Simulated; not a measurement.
# Cl3Mn, a composed functional: a self-consistent calculation at fixed positions

Program: an electronic-structure code (development build), plane waves with its own PAW datasets. The cell is a known structure type with other elements put in, at an estimated volume. It was generated, and needn't be a real material.

## Input

Lengths are in Å, energies in eV and positions fractional. Keys for the starting density, mixing and convergence are left out.

```yaml
crystal:
  lattice:
    - [4.84968237, 0.0, 0.0]
    - [0.0, 4.84968237, 0.0]
    - [0.0, 0.0, 4.84968237]
  atoms:
    - { symbol: Cl, position: [0.5, 0.0, 0.0], spin: 0.0 }
    - { symbol: Cl, position: [0.0, 0.5, 0.0], spin: 0.0 }
    - { symbol: Cl, position: [0.0, 0.0, 0.5], spin: 0.0 }
    - { symbol: Mn, position: [0.0, 0.0, 0.0], spin: 4.5 }
kpoints:
  mp_grid: { grid: [2, 2, 2], shift: [0, 0, 0] }
magnetization:
  spin_polarized: true
scf:
  occupations: { method: methfessel_paxton, width: 0.2876 }
hamiltonian:
  pseudopotentials: { kind: paw }
  xc:
    exchange: hjs_pbesol
    correlation: pbesol
    exx: { coeff: 0.205, omega: 0.152 }
basis:
  ecutwfc: 420
```

## Result

The hybrid ran on the mesh above. Its free energy and density were then corrected to a 4×4×4 mesh, by adding the change that a PBEsol run showed between the two meshes.

- Free energy: -7076.4098 eV per cell, -1769.1025 eV per atom (its zero depends on the PAW datasets)
- Valence electrons: 36
- k-points at the start of the run: 4
- Spin: collinear
- Total spin moment of the cell: about 4.2 μB

Electrons near each atom are the smooth valence density's integral over a sphere (radii in Å: Cl 1.28, Mn 1.40). The spheres may overlap, only waves up to 11 Å⁻¹ are summed, and the values aren't ionic charges. The spin moments are the program's own, from other spheres that don't overlap.

| Atom | Electrons | Spin moment, μB |
|---|---|---|
| Cl 1 | 6.19 | 0.09 |
| Cl 2 | 6.19 | 0.09 |
| Cl 3 | 6.19 | 0.09 |
| Mn 4 | 14.00 | 4.12 |

Long-wave Fourier components of the smooth valence density, as its integral over the cell times exp(-iG·r), in electrons:

| h k l | d, Å | Re | Im |
|---|---|---|---|
| 0 0 1 | 4.850 | 17.7 | 0.00 |
| 0 1 0 | 4.850 | 17.7 | 0.00 |
| 1 0 0 | 4.850 | 17.7 | 0.00 |
| 0 1 1 | 3.429 | 6.76 | 0.00 |
| 0 1 -1 | 3.429 | 6.76 | 0.00 |
| 1 0 1 | 3.429 | 6.76 | 0.00 |
| 1 0 -1 | 3.429 | 6.76 | 0.00 |
| 1 1 0 | 3.429 | 6.76 | 0.00 |
| 1 -1 0 | 3.429 | 6.76 | 0.00 |
| 1 1 1 | 2.800 | 0.43 | 0.00 |
| 1 1 -1 | 2.800 | 0.43 | 0.00 |
| 1 -1 1 | 2.800 | 0.43 | 0.00 |
| 1 -1 -1 | 2.800 | 0.43 | 0.00 |
| 0 0 2 | 2.425 | 16.0 | 0.00 |

This state isn't known to be the ground state.
